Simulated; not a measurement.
# Zr2Zn4, a composed functional: a self-consistent calculation at fixed positions

Program: an electronic-structure code (development build), plane waves with its own PAW datasets. The cell is strained, with displaced atoms. It was generated, and needn't be a real material.

## Input

Lengths are in Å, energies in eV and positions fractional. Keys for the starting density, mixing and convergence are left out.

```yaml
crystal:
  lattice:
    - [-0.01972, 3.746414, 3.773127]
    - [3.737007, 0.05836, 3.695048]
    - [3.809383, 3.74071, -0.014016]
  atoms:
    - { symbol: Zr, position: [0.000677, 0.012214, 0.98513] }
    - { symbol: Zr, position: [0.24575, 0.219363, 0.267564] }
    - { symbol: Zn, position: [0.605801, 0.641306, 0.623281] }
    - { symbol: Zn, position: [0.13564, 0.613453, 0.618391] }
    - { symbol: Zn, position: [0.642127, 0.625722, 0.106445] }
    - { symbol: Zn, position: [0.626234, 0.119597, 0.596686] }
kpoints:
  mp_grid: { grid: [4, 4, 4], shift: [0.0, 0.0, 0.5] }
magnetization:
  spin_polarized: false
scf:
  occupations: { method: fermi_dirac }
  lower_state_search: "off"
hamiltonian:
  pseudopotentials: { kind: paw }
  xc: { exchange: r2scan, correlation: pbe }
basis:
  ecutwfc: 500
```

## Result

- Free energy: -21690.8824 eV per cell, -3615.1471 eV per atom (its zero depends on the PAW datasets)
- Energy extrapolated to zero smearing: -21690.7799 eV per cell
- Valence electrons: 72
- k-points at the start of the run: 32
- Spin: not polarised

Electrons near each atom are the smooth valence density's integral over a sphere (radii in Å: Zr 1.40, Zn 1.40). The spheres may overlap, only waves up to 11 Å⁻¹ are summed, and the values aren't ionic charges.

| Atom | Electrons |
|---|---|
| Zr 1 | 9.94 |
| Zr 2 | 9.93 |
| Zn 3 | 11.44 |
| Zn 4 | 11.44 |
| Zn 5 | 11.42 |
| Zn 6 | 11.46 |

Long-wave Fourier components of the smooth valence density, as the integral over the cell of the density times exp(-iG·r), in electrons:

| h k l | d, Å | Re | Im |
|---|---|---|---|
| 1 0 0 | 4.365 | -6.04 | 5.21 |
| 0 0 1 | 4.355 | -7.53 | 5.79 |
| 1 1 1 | 4.335 | -5.00 | -7.23 |
| 0 1 0 | 4.245 | -3.76 | 5.80 |
| 0 1 1 | 3.782 | -2.84 | -0.67 |
| 1 1 0 | 3.740 | -1.04 | -2.19 |
| 1 0 1 | 3.714 | 3.00 | 1.53 |
| 1 0 -1 | 2.693 | 10.1 | 2.26 |
| 1 1 2 | 2.669 | 9.39 | 2.89 |
| 2 1 1 | 2.659 | 9.72 | 0.40 |
| 1 -1 0 | 2.631 | 9.51 | 1.89 |
| 1 2 1 | 2.627 | 9.68 | 0.80 |
| 0 1 -1 | 2.612 | 9.44 | 2.06 |
| 0 1 2 | 2.295 | 14.7 | 14.3 |

This state isn't known to be the ground state.
